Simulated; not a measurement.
# Sc2, PBE: a self-consistent calculation at fixed positions

Program: an electronic-structure code (development build), plane waves with its own PAW datasets. The cell is strained, with displaced atoms. It was generated, and needn't be a real material.

## Input

Lengths are in Å, energies in eV and positions fractional. Keys for the starting density, mixing and convergence are left out.

```yaml
crystal:
  lattice:
    - [3.346972, 0.002146, 0.009514]
    - [-1.671627, 2.865232, 0.000905]
    - [0.015161, 0.010419, 5.316005]
  atoms:
    - { symbol: Sc, position: [0.263655, 0.666081, 0.262] }
    - { symbol: Sc, position: [0.620225, 0.339602, 0.72729] }
kpoints:
  mp_grid: { grid: [6, 6, 4], shift: [0.5, 0.0, 0.5] }
magnetization:
  spin_polarized: false
scf:
  occupations: { method: fermi_dirac }
  lower_state_search: "off"
hamiltonian:
  pseudopotentials: { kind: paw }
  xc: pbe
basis:
  ecutwfc: 420
```

## Result

- Free energy: -4271.6106 eV per cell, -2135.8053 eV per atom (its zero depends on the PAW datasets)
- Energy extrapolated to zero smearing: -4271.5404 eV per cell
- Valence electrons: 22
- k-points at the start of the run: 72
- Spin: not polarised

Electrons near each atom are the smooth valence density's integral over a sphere (radii in Å: Sc 1.40). The spheres may overlap, only waves up to 11 Å⁻¹ are summed, and the values aren't ionic charges.

| Atom | Electrons |
|---|---|
| Sc 1 | 9.46 |
| Sc 2 | 9.46 |

Long-wave Fourier components of the smooth valence density, as its integral over the cell times exp(-iG·r), in electrons:

| h k l | d, Å | Re | Im |
|---|---|---|---|
| 0 0 1 | 5.316 | -1.98 | -0.07 |
| 1 0 0 | 2.892 | -4.94 | -1.89 |
| 1 -1 0 | 2.889 | -6.11 | -2.46 |
| 0 1 0 | 2.866 | -6.24 | 0.11 |
| 0 0 2 | 2.658 | -10.9 | -0.74 |
| 1 0 1 | 2.548 | -8.41 | -3.54 |
| 1 -1 1 | 2.541 | 8.79 | 3.89 |
| 1 -1 -1 | 2.535 | -7.80 | -2.84 |
| 1 0 -1 | 2.533 | 9.55 | 3.28 |
| 0 1 1 | 2.527 | 9.70 | 0.15 |
| 0 1 -1 | 2.519 | -8.44 | 0.43 |
| 1 0 2 | 1.964 | 4.55 | 2.10 |
| 1 -1 2 | 1.959 | 2.62 | 1.26 |
| 1 -1 -2 | 1.953 | 5.43 | 1.77 |

This state isn't known to be the ground state.
